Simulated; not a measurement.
# B2I6, r2SCAN: a self-consistent calculation at fixed positions

Program: an electronic-structure code (development build), plane waves with its own PAW datasets. The cell is a slab in vacuum. It was generated, and needn't be a real material.

## Input

Lengths are in Å, energies in eV and positions fractional. Keys for the starting density, mixing and convergence are left out.

```yaml
crystal:
  lattice:
    - [9.996955, 0.0, 0.0]
    - [2.801305, 9.810761, 0.0]
    - [0.0, 0.0, 15.387162]
  atoms:
    - { symbol: B, position: [0.638886, 0.946849, 0.145884] }
    - { symbol: B, position: [0.772634, 0.445421, 0.031719] }
    - { symbol: I, position: [0.164525, 0.48377, 0.078515] }
    - { symbol: I, position: [0.881641, 0.214897, 0.100698] }
    - { symbol: I, position: [0.840761, 0.856413, 0.077378] }
    - { symbol: I, position: [0.220273, 0.890872, 0.134718] }
    - { symbol: I, position: [0.478847, 0.128147, 0.093622] }
    - { symbol: I, position: [0.597069, 0.55076, 0.124158] }
kpoints:
  mp_grid: { grid: [2, 2, 1], shift: [0.5, 0.5, 0.0] }
magnetization:
  spin_polarized: false
scf:
  occupations: { method: fermi_dirac, width: 0.0468 }
  lower_state_search: "off"
hamiltonian:
  pseudopotentials: { kind: paw }
  xc: r2scan
basis:
  ecutwfc: 500
```

## Result

- Free energy: -45473.0562 eV per cell, -5684.1320 eV per atom (its zero depends on the PAW datasets)
- Energy extrapolated to zero smearing: -45472.9824 eV per cell
- Valence electrons: 108
- k-points at the start of the run: 2
- Spin: not polarised

Electrons near each atom are the smooth valence density's integral over a sphere (radii in Å: B 1.15, I 1.40). The spheres may overlap, only waves up to 11 Å⁻¹ are summed, and the values aren't ionic charges.

| Atom | Electrons |
|---|---|
| B 1 | 2.23 |
| B 2 | 2.06 |
| I 3 | 14.94 |
| I 4 | 14.96 |
| I 5 | 15.00 |
| I 6 | 14.95 |
| I 7 | 14.99 |
| I 8 | 15.03 |

Long-wave Fourier components of the smooth valence density, as its integral over the cell times exp(-iG·r), in electrons:

| h k l | d, Å | Re | Im |
|---|---|---|---|
| 0 0 1 | 15.387 | 83.8 | -61.6 |
| 0 1 0 | 9.811 | 5.66 | -1.11 |
| 1 0 0 | 9.613 | 1.50 | 6.19 |
| 0 1 1 | 8.272 | 4.18 | -7.76 |
| 0 1 -1 | 8.272 | 2.05 | 2.69 |
| 1 0 1 | 8.153 | 4.75 | 8.26 |
| 1 0 -1 | 8.153 | 1.61 | 4.29 |
| 1 1 0 | 8.061 | 5.95 | 4.21 |
| 0 0 2 | 7.694 | 27.8 | -89.0 |
| 1 1 1 | 7.141 | -1.54 | -0.30 |
| 1 1 -1 | 7.141 | 4.10 | 15.4 |
| 1 -1 0 | 6.082 | -2.77 | -1.23 |
| 0 1 2 | 6.054 | -3.07 | -11.0 |
| 0 1 -2 | 6.054 | -1.28 | 1.63 |

This state isn't known to be the ground state.
